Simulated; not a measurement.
# Ga4Y2, r2SCAN +U: a self-consistent calculation at fixed positions

Program: an electronic-structure code (development build), plane waves with its own PAW datasets. The cell is strained, with displaced atoms. It was generated, and needn't be a real material.

## Input

Lengths are in Å, energies in eV and positions fractional. Keys for the starting density, mixing and convergence are left out.

```yaml
crystal:
  lattice:
    - [4.159661, 0.093148, 0.132476]
    - [-1.999162, 3.635231, 0.056662]
    - [0.258292, 0.27669, 8.313871]
  atoms:
    - { symbol: Ga, position: [0.314383, 0.652538, 0.24927] }
    - { symbol: Ga, position: [0.322674, 0.646094, 0.745777] }
    - { symbol: Ga, position: [0.663265, 0.309851, 0.240146] }
    - { symbol: Ga, position: [0.655296, 0.317878, 0.759508] }
    - { symbol: "Y", position: [0.025806, 0.041955, 0.997838] }
    - { symbol: "Y", position: [0.014398, 0.025452, 0.496251] }
kpoints:
  mp_grid: { grid: [5, 5, 2], shift: [0.5, 0.0, 0.0] }
magnetization:
  spin_polarized: false
scf:
  occupations: { method: fermi_dirac }
  lower_state_search: "off"
hamiltonian:
  pseudopotentials: { kind: paw }
  xc: r2scan
  hubbard:
    projectors: all-electron-ortho-atomic
    sites: [{ species: Ga, l: d, u_eff: 3.81 }]
basis:
  ecutwfc: 500
```

## Result

- Free energy: -22884.5893 eV per cell, -3814.0982 eV per atom (its zero depends on the PAW datasets)
- Energy extrapolated to zero smearing: -22884.5387 eV per cell
- Valence electrons: 74
- k-points at the start of the run: 26
- Spin: not polarised

Electrons near each atom are the smooth valence density's integral over a sphere (radii in Å: Ga 1.40, Y 1.40). The spheres may overlap, only waves up to 11 Å⁻¹ are summed, and the values aren't ionic charges.

| Atom | Electrons |
|---|---|
| Ga 1 | 12.31 |
| Ga 2 | 12.32 |
| Ga 3 | 12.32 |
| Ga 4 | 12.32 |
| Y 5 | 8.83 |
| Y 6 | 8.81 |

Eigenvalues of the Hubbard occupation matrices (for one spin):

- Ga 1 3d: 1.00 1.00 1.00 1.00 1.00
- Ga 2 3d: 1.00 1.00 1.00 1.00 1.00
- Ga 3 3d: 1.00 1.00 1.00 1.00 1.00
- Ga 4 3d: 1.00 1.00 1.00 1.00 1.00

Long-wave Fourier components of the smooth valence density, as the integral over the cell of the density times exp(-iG·r), in electrons:

| h k l | d, Å | Re | Im |
|---|---|---|---|
| 0 0 1 | 8.288 | 1.23 | -0.10 |
| 0 0 2 | 4.144 | -27.9 | -0.17 |
| 1 0 0 | 3.679 | -6.73 | -2.99 |
| 0 1 0 | 3.673 | -7.45 | -5.03 |
| 1 -1 0 | 3.552 | -8.64 | 2.03 |
| 1 0 1 | 3.476 | -0.55 | -0.17 |
| 0 1 1 | 3.442 | -0.40 | -2.74 |
| 1 -1 1 | 3.289 | -0.46 | 0.54 |
| 0 1 -1 | 3.281 | -0.47 | -1.04 |
| 1 0 -1 | 3.260 | -0.62 | 1.69 |
| 1 -1 -1 | 3.240 | -0.69 | -2.47 |
| 1 0 2 | 2.877 | 26.5 | 0.62 |
| 0 1 2 | 2.841 | 27.3 | 0.52 |
| 0 0 3 | 2.763 | -2.56 | -0.13 |

This state isn't known to be the ground state.
